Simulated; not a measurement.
# Cu2Yb2As4, r2SCAN +U: a self-consistent calculation at fixed positions

Program: an electronic-structure code (development build), plane waves with its own PAW datasets. The cell matches entry 1536173 of the Crystallography Open Database, at 1.027 times its volume per atom.

## Input

Lengths are in Å, energies in eV and positions fractional. Keys for the starting density, mixing and convergence are left out.

```yaml
crystal:
  lattice:
    - [3.87601982, 0.0, 0.0]
    - [0.0, 3.87601982, 0.0]
    - [0.0, 0.0, 9.8292715]
  atoms:
    - { symbol: Cu, position: [0.75, 0.25, 0.5], spin: 1.0 }
    - { symbol: Cu, position: [0.25, 0.75, 0.5], spin: -1.0 }
    - { symbol: Yb, position: [0.25, 0.25, 0.23624], spin: 1.0 }
    - { symbol: Yb, position: [0.75, 0.75, 0.76376], spin: -1.0 }
    - { symbol: As, position: [0.75, 0.25, 0.0] }
    - { symbol: As, position: [0.25, 0.75, 0.0] }
    - { symbol: As, position: [0.75, 0.75, 0.33484] }
    - { symbol: As, position: [0.25, 0.25, 0.66516] }
kpoints:
  mp_grid: { grid: [5, 5, 2], shift: [0.0, 0.0, 0.5] }
magnetization:
  spin_polarized: true
scf:
  occupations: { method: fermi_dirac, width: 0.035 }
hamiltonian:
  pseudopotentials: { kind: paw }
  xc: r2scan
  hubbard:
    projectors: all-electron-ortho-atomic
    sites:
      - { species: Cu, l: d, u_eff: 1.83 }
      - { species: Yb, l: f, u_eff: 7.41 }
basis:
  ecutwfc: 500
```

## Result

- Free energy: -60336.4309 eV per cell, -7542.0539 eV per atom (its zero depends on the PAW datasets)
- Energy extrapolated to zero smearing: -60336.4247 eV per cell
- Valence electrons: 146
- k-points at the start of the run: 9
- Spin: collinear
- Total spin moment of the cell: about 0.0 μB

Electrons near each atom are the smooth valence density's integral over a sphere (radii in Å: Cu 1.40, Yb 1.40, As 1.40). The spheres may overlap, only waves up to 11 Å⁻¹ are summed, and the values aren't ionic charges. The spin moments are the program's own, from other spheres that don't overlap.

| Atom | Electrons | Spin moment, μB |
|---|---|---|
| Cu 1 | 18.69 | 0.00 |
| Cu 2 | 18.69 | 0.00 |
| Yb 3 | 21.85 | 1.00 |
| Yb 4 | 21.85 | -1.00 |
| As 5 | 14.11 | 0.00 |
| As 6 | 14.11 | 0.00 |
| As 7 | 14.37 | 0.00 |
| As 8 | 14.37 | 0.00 |

Long-wave Fourier components of the smooth valence density, as its integral over the cell times exp(-iG·r), in electrons:

| h k l | d, Å | Re | Im |
|---|---|---|---|
| 0 0 1 | 9.829 | -18.9 | 0.00 |
| 0 0 2 | 4.915 | 7.34 | 0.00 |
| 0 1 1 | 3.606 | -16.2 | 0.00 |
| 0 1 -1 | 3.606 | 16.2 | 0.00 |
| 1 0 1 | 3.606 | -16.2 | 0.00 |
| 1 0 -1 | 3.606 | 16.2 | 0.00 |
| 0 0 3 | 3.276 | 3.35 | 0.00 |
| 0 1 2 | 3.043 | -23.5 | 0.00 |
| 0 1 -2 | 3.043 | 23.5 | 0.00 |
| 1 0 2 | 3.043 | -23.5 | 0.00 |
| 1 0 -2 | 3.043 | 23.5 | 0.00 |
| 1 1 0 | 2.741 | -2.54 | 0.00 |
| 1 -1 0 | 2.741 | 2.54 | 0.00 |
| 1 1 1 | 2.640 | -2.25 | 0.00 |

A later search on this cell and these settings reached a lower state, so the state above isn't the ground state.
